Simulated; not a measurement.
# Na2Br2, CAM-B3LYP: a self-consistent calculation at fixed positions

Program: an electronic-structure code (development build), plane waves with its own PAW datasets. The cell is a known structure type with other elements put in, then strained and with its atoms displaced. It was generated, and needn't be a real material.

## Input

Lengths are in Å, energies in eV and positions fractional. Keys for the starting density, mixing and convergence are left out.

```yaml
crystal:
  lattice:
    - [4.33196, 0.018749, 0.004584]
    - [-2.149743, 3.722122, -0.030794]
    - [0.006341, -0.045524, 6.042732]
  atoms:
    - { symbol: Na, position: [0.007445, 0.058092, 0.022745] }
    - { symbol: Na, position: [0.973545, 0.030912, 0.540211] }
    - { symbol: Br, position: [0.375356, 0.732099, 0.22652] }
    - { symbol: Br, position: [0.64895, 0.368132, 0.710583] }
kpoints:
  mp_grid: { grid: [3, 3, 2], shift: [0, 0, 0] }
magnetization:
  spin_polarized: false
scf:
  occupations: { method: fermi_dirac }
hamiltonian:
  pseudopotentials: { kind: paw }
  xc: cam_b3lyp
basis:
  ecutwfc: 420
```

## Result

The hybrid ran on the mesh above. Its free energy and density were then corrected to a 5×5×3 mesh, by adding the change that a BLYP run showed between the two meshes.

- Free energy: -8578.7248 eV per cell, -2144.6812 eV per atom (its zero depends on the PAW datasets)
- Valence electrons: 32
- k-points at the start of the run: 10
- Spin: not polarised

Electrons near each atom are the smooth valence density's integral over a sphere (radii in Å: Na 1.40, Br 1.40). The spheres may overlap, only waves up to 11 Å⁻¹ are summed, and the values aren't ionic charges.

| Atom | Electrons |
|---|---|
| Na 1 | 8.30 |
| Na 2 | 8.35 |
| Br 3 | 6.17 |
| Br 4 | 6.18 |

Long-wave Fourier components of the smooth valence density, as the integral over the cell of the density times exp(-iG·r), in electrons:

| h k l | d, Å | Re | Im |
|---|---|---|---|
| 0 0 1 | 6.042 | -0.39 | 0.73 |
| 1 0 0 | 3.761 | 8.88 | 1.28 |
| 1 -1 0 | 3.732 | 10.2 | 3.97 |
| 0 1 0 | 3.731 | 10.5 | -2.89 |
| 1 0 -1 | 3.201 | 5.51 | -3.54 |
| 0 1 -1 | 3.196 | -5.20 | 0.95 |
| 1 -1 1 | 3.189 | 5.39 | 3.00 |
| 1 0 1 | 3.184 | -4.76 | -1.27 |
| 1 -1 -1 | 3.162 | -5.15 | -1.10 |
| 0 1 1 | 3.153 | 5.69 | -1.05 |
| 0 0 2 | 3.021 | 6.85 | -7.42 |
| 0 1 -2 | 2.365 | 12.8 | 0.35 |
| 1 0 -2 | 2.362 | 12.0 | 4.31 |
| 1 -1 2 | 2.359 | 12.7 | -0.08 |

This state isn't known to be the ground state.
